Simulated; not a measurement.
# F6NaMoRb2, r2SCAN: a self-consistent calculation at fixed positions

Program: an electronic-structure code (development build), plane waves with its own PAW datasets. The cell is a known structure type with other elements put in, then strained and with its atoms displaced. It was generated, and needn't be a real material.

## Input

Lengths are in Å, energies in eV and positions fractional. Keys for the starting density, mixing and convergence are left out.

```yaml
crystal:
  lattice:
    - [0.004738, 4.179342, 4.168554]
    - [4.177703, -0.002224, 4.175517]
    - [4.171855, 4.180456, 0.003624]
  atoms:
    - { symbol: F, position: [0.780189, 0.20324, 0.226007] }
    - { symbol: F, position: [0.234999, 0.751861, 0.238282] }
    - { symbol: F, position: [0.246854, 0.764375, 0.763174] }
    - { symbol: F, position: [0.772914, 0.236602, 0.757365] }
    - { symbol: F, position: [0.235486, 0.206745, 0.774337] }
    - { symbol: F, position: [0.768567, 0.766758, 0.230217] }
    - { symbol: Na, position: [0.496815, 0.49898, 0.509442] }
    - { symbol: Mo, position: [0.002465, 0.999056, 0.983512] }
    - { symbol: Rb, position: [0.255979, 0.253672, 0.241147] }
    - { symbol: Rb, position: [0.74099, 0.75805, 0.76696] }
kpoints:
  mp_grid: { grid: [4, 4, 4], shift: [0.0, 0.5, 0.0] }
magnetization:
  spin_polarized: false
scf:
  occupations: { method: fermi_dirac, width: 0.0903 }
  lower_state_search: "off"
hamiltonian:
  pseudopotentials: { kind: paw }
  xc: r2scan
basis:
  ecutwfc: 500
```

## Result

- Free energy: -17879.2751 eV per cell, -1787.9275 eV per atom (its zero depends on the PAW datasets)
- Energy extrapolated to zero smearing: -17879.1059 eV per cell
- Valence electrons: 83
- k-points at the start of the run: 32
- Spin: not polarised

Electrons near each atom are the smooth valence density's integral over a sphere (radii in Å: F 0.96, Na 1.40, Mo 1.40, Rb 1.40). The spheres may overlap, only waves up to 11 Å⁻¹ are summed, and the values aren't ionic charges.

| Atom | Electrons |
|---|---|
| F 1 | 6.83 |
| F 2 | 6.77 |
| F 3 | 6.82 |
| F 4 | 6.82 |
| F 5 | 6.85 |
| F 6 | 6.80 |
| Na 7 | 8.51 |
| Mo 8 | 13.96 |
| Rb 9 | 7.48 |
| Rb 10 | 7.48 |

Long-wave Fourier components of the smooth valence density, as its integral over the cell times exp(-iG·r), in electrons:

| h k l | d, Å | Re | Im |
|---|---|---|---|
| 0 1 0 | 4.826 | 8.63 | 0.56 |
| 1 1 1 | 4.823 | 8.60 | 1.59 |
| 0 0 1 | 4.817 | 8.01 | 1.51 |
| 1 0 0 | 4.815 | 6.58 | -0.50 |
| 1 0 1 | 4.181 | 18.4 | -0.07 |
| 0 1 1 | 4.172 | 19.0 | 1.29 |
| 1 1 0 | 4.170 | 18.9 | -0.07 |
| 0 1 -1 | 2.954 | 12.0 | -0.92 |
| 1 -1 0 | 2.954 | 12.1 | 1.88 |
| 1 2 1 | 2.953 | 13.0 | -2.45 |
| 1 1 2 | 2.953 | 11.9 | -0.59 |
| 2 1 1 | 2.951 | 12.0 | -0.68 |
| 1 0 -1 | 2.946 | 12.0 | 0.73 |
| 1 -1 1 | 2.522 | 2.02 | 0.41 |

This state isn't known to be the ground state.
